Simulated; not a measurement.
# Rh4Sr2, PBE: a self-consistent calculation at fixed positions

Program: an electronic-structure code (development build), plane waves with its own PAW datasets. The cell is strained, with displaced atoms. It was generated, and needn't be a real material.

## Input

Lengths are in Å, energies in eV and positions fractional. Keys for the starting density, mixing and convergence are left out.

```yaml
crystal:
  lattice:
    - [0.017482, 3.880778, 3.94415]
    - [3.990215, -0.056099, 4.01773]
    - [3.900327, 3.864471, 0.033789]
  atoms:
    - { symbol: Rh, position: [0.630285, 0.636802, 0.627729] }
    - { symbol: Rh, position: [0.107711, 0.652913, 0.610327] }
    - { symbol: Rh, position: [0.635066, 0.612983, 0.136507] }
    - { symbol: Rh, position: [0.614237, 0.134694, 0.629728] }
    - { symbol: Sr, position: [0.006174, 0.99439, 0.968571] }
    - { symbol: Sr, position: [0.245727, 0.235296, 0.26668] }
kpoints:
  mp_grid: { grid: [4, 4, 4], shift: [0.0, 0.0, 0.5] }
magnetization:
  spin_polarized: false
scf:
  occupations: { method: fermi_dirac }
  lower_state_search: "off"
hamiltonian:
  pseudopotentials: { kind: paw }
  xc: pbe
basis:
  ecutwfc: 420
```

## Result

- Free energy: -32701.2408 eV per cell, -5450.2068 eV per atom (its zero depends on the PAW datasets)
- Energy extrapolated to zero smearing: -32701.1171 eV per cell
- Valence electrons: 88
- k-points at the start of the run: 32
- Spin: not polarised

Electrons near each atom are the smooth valence density's integral over a sphere (radii in Å: Rh 1.40, Sr 1.40). The spheres may overlap, only waves up to 11 Å⁻¹ are summed, and the values aren't ionic charges.

| Atom | Electrons |
|---|---|
| Rh 1 | 16.15 |
| Rh 2 | 16.16 |
| Rh 3 | 16.13 |
| Rh 4 | 16.14 |
| Sr 5 | 8.17 |
| Sr 6 | 8.16 |

Long-wave Fourier components of the smooth valence density, as its integral over the cell times exp(-iG·r), in electrons:

| h k l | d, Å | Re | Im |
|---|---|---|---|
| 0 1 0 | 4.626 | -10.8 | 13.9 |
| 1 1 1 | 4.539 | -12.3 | -12.1 |
| 1 0 0 | 4.513 | -11.2 | 13.7 |
| 0 0 1 | 4.488 | -14.6 | 12.8 |
| 1 1 0 | 3.963 | -0.41 | -0.70 |
| 0 1 1 | 3.935 | -1.29 | 1.54 |
| 1 0 1 | 3.900 | -1.04 | 1.06 |
| 1 2 1 | 2.831 | 8.41 | 2.95 |
| 1 -1 0 | 2.796 | 8.65 | -5.69 |
| 0 1 -1 | 2.793 | 7.91 | -4.25 |
| 2 1 1 | 2.766 | 8.23 | 0.27 |
| 1 0 -1 | 2.755 | 7.96 | 0.09 |
| 1 1 2 | 2.745 | 7.89 | 4.55 |
| 1 2 0 | 2.413 | 14.4 | 16.2 |

This state isn't known to be the ground state.
